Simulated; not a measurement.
# O8Ni2Mn4, PBE: a self-consistent calculation at fixed positions

Program: an electronic-structure code (development build), plane waves with its own PAW datasets. The cell is strained, with displaced atoms. It was generated, and needn't be a real material.

## Input

Lengths are in Å, energies in eV and positions fractional. Keys for the starting density, mixing and convergence are left out.

```yaml
crystal:
  lattice:
    - [-0.111497, 4.251181, 4.256161]
    - [4.084688, -0.030003, 4.174668]
    - [4.186463, 4.271463, -0.131778]
  atoms:
    - { symbol: O, position: [0.430915, 0.362175, 0.367959] }
    - { symbol: O, position: [0.401983, 0.876121, 0.836552] }
    - { symbol: O, position: [0.442656, 0.378828, 0.823278] }
    - { symbol: O, position: [0.915184, 0.374264, 0.865105] }
    - { symbol: O, position: [0.802581, 0.422972, 0.392578] }
    - { symbol: O, position: [0.904855, 0.868296, 0.828699] }
    - { symbol: O, position: [0.422508, 0.813308, 0.372644] }
    - { symbol: O, position: [0.853036, 0.85802, 0.3738] }
    - { symbol: Ni, position: [0.990352, 0.009815, 0.008056] }
    - { symbol: Ni, position: [0.269487, 0.206355, 0.211079] }
    - { symbol: Mn, position: [0.657423, 0.608389, 0.620021] }
    - { symbol: Mn, position: [0.145217, 0.638871, 0.626051] }
    - { symbol: Mn, position: [0.637016, 0.621774, 0.125125] }
    - { symbol: Mn, position: [0.624959, 0.177401, 0.570362] }
kpoints:
  mp_grid: { grid: [4, 4, 4], shift: [0.0, 0.0, 0.0] }
magnetization:
  spin_polarized: false
scf:
  occupations: { method: tetrahedron }
  lower_state_search: "off"
hamiltonian:
  pseudopotentials: { kind: paw }
  xc: pbe
basis:
  ecutwfc: 420
```

## Result

- Free energy: -31806.3934 eV per cell, -2271.8852 eV per atom (its zero depends on the PAW datasets)
- Valence electrons: 144
- k-points at the start of the run: 36
- Spin: not polarised

Electrons near each atom are the smooth valence density's integral over a sphere (radii in Å: O 0.95, Ni 1.38, Mn 1.40). The spheres may overlap, only waves up to 11 Å⁻¹ are summed, and the values aren't ionic charges.

| Atom | Electrons |
|---|---|
| O 1 | 5.70 |
| O 2 | 5.55 |
| O 3 | 5.67 |
| O 4 | 5.64 |
| O 5 | 5.80 |
| O 6 | 5.63 |
| O 7 | 5.70 |
| O 8 | 5.63 |
| Ni 9 | 18.19 |
| Ni 10 | 17.36 |
| Mn 11 | 15.62 |
| Mn 12 | 14.87 |
| Mn 13 | 15.13 |
| Mn 14 | 15.75 |

Long-wave Fourier components of the smooth valence density, as its integral over the cell times exp(-iG·r), in electrons:

| h k l | d, Å | Re | Im |
|---|---|---|---|
| 0 0 1 | 5.003 | -5.02 | 1.18 |
| 1 0 0 | 4.973 | -7.63 | 9.73 |
| 0 1 0 | 4.845 | -4.35 | 1.62 |
| 1 1 1 | 4.800 | -10.8 | -2.99 |
| 1 1 0 | 4.277 | 6.97 | -3.83 |
| 1 0 1 | 4.276 | 10.5 | -1.13 |
| 0 1 1 | 4.187 | 5.01 | -9.35 |
| 1 0 -1 | 3.070 | 26.5 | -12.1 |
| 0 1 -1 | 3.042 | 29.7 | 3.26 |
| 2 1 1 | 3.006 | 27.2 | 6.45 |
| 1 -1 0 | 2.996 | 27.4 | -13.5 |
| 1 1 2 | 2.988 | 23.7 | 6.88 |
| 1 2 1 | 2.920 | 24.0 | 4.72 |
| 1 1 -1 | 2.619 | 17.6 | -29.4 |

This state isn't known to be the ground state.
